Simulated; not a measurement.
# NaSn2As2, HSE06: a self-consistent calculation at fixed positions

Program: an electronic-structure code (development build), plane waves with its own PAW datasets. The cell is strained, with displaced atoms. It was generated, and needn't be a real material.

## Input

Lengths are in Å, energies in eV and positions fractional. Keys for the starting density, mixing and convergence are left out.

```yaml
crystal:
  lattice:
    - [4.013331, 0.168942, -0.088005]
    - [-1.860357, 3.471907, 0.042552]
    - [-2.159866, 1.097139, 8.985126]
  atoms:
    - { symbol: Na, position: [0.960267, 0.965169, 0.969186] }
    - { symbol: Sn, position: [0.254901, 0.803199, 0.600577] }
    - { symbol: Sn, position: [0.841628, 0.273268, 0.376571] }
    - { symbol: As, position: [0.368447, 0.668724, 0.22199] }
    - { symbol: As, position: [0.623473, 0.388931, 0.773828] }
kpoints:
  mp_grid: { grid: [4, 4, 1], shift: [0, 0, 0] }
magnetization:
  spin_polarized: false
scf:
  occupations: { method: fermi_dirac, width: 0.0662 }
hamiltonian:
  pseudopotentials: { kind: paw }
  xc: hse06
basis:
  ecutwfc: 420
```

## Result

The hybrid ran on the mesh above. Its free energy and density were then corrected to a 5×5×2 mesh, by adding the change that a PBE run showed between the two meshes.

- Free energy: -23258.1939 eV per cell, -4651.6388 eV per atom (its zero depends on the PAW datasets)
- Valence electrons: 67
- k-points at the start of the run: 10
- Spin: not polarised

Electrons near each atom are the smooth valence density's integral over a sphere (radii in Å: Na 1.40, Sn 1.40, As 1.40). The spheres may overlap, only waves up to 11 Å⁻¹ are summed, and the values aren't ionic charges.

| Atom | Electrons |
|---|---|
| Na 1 | 8.29 |
| Sn 2 | 12.18 |
| Sn 3 | 12.24 |
| As 4 | 14.02 |
| As 5 | 14.03 |

Long-wave Fourier components of the smooth valence density, as the integral over the cell of the density times exp(-iG·r), in electrons:

| h k l | d, Å | Re | Im |
|---|---|---|---|
| 0 0 1 | 8.935 | -6.72 | 0.31 |
| 0 0 2 | 4.468 | -12.9 | 2.76 |
| 1 0 0 | 3.564 | -3.93 | -0.13 |
| 1 0 -1 | 3.525 | 6.08 | 6.11 |
| 0 1 0 | 3.515 | -5.40 | 3.67 |
| 0 1 1 | 3.431 | 7.86 | 2.58 |
| 1 -1 -1 | 3.356 | -5.89 | -6.43 |
| 1 -1 0 | 3.236 | -11.6 | 0.70 |
| 0 1 -1 | 3.132 | -1.66 | 0.68 |
| 1 0 1 | 3.131 | -4.15 | 0.63 |
| 1 -1 -2 | 3.056 | 5.21 | -3.80 |
| 1 0 -2 | 3.053 | 39.5 | -8.01 |
| 0 0 3 | 2.978 | 4.20 | 4.99 |
| 0 1 2 | 2.961 | 38.1 | -0.39 |

This state isn't known to be the ground state.
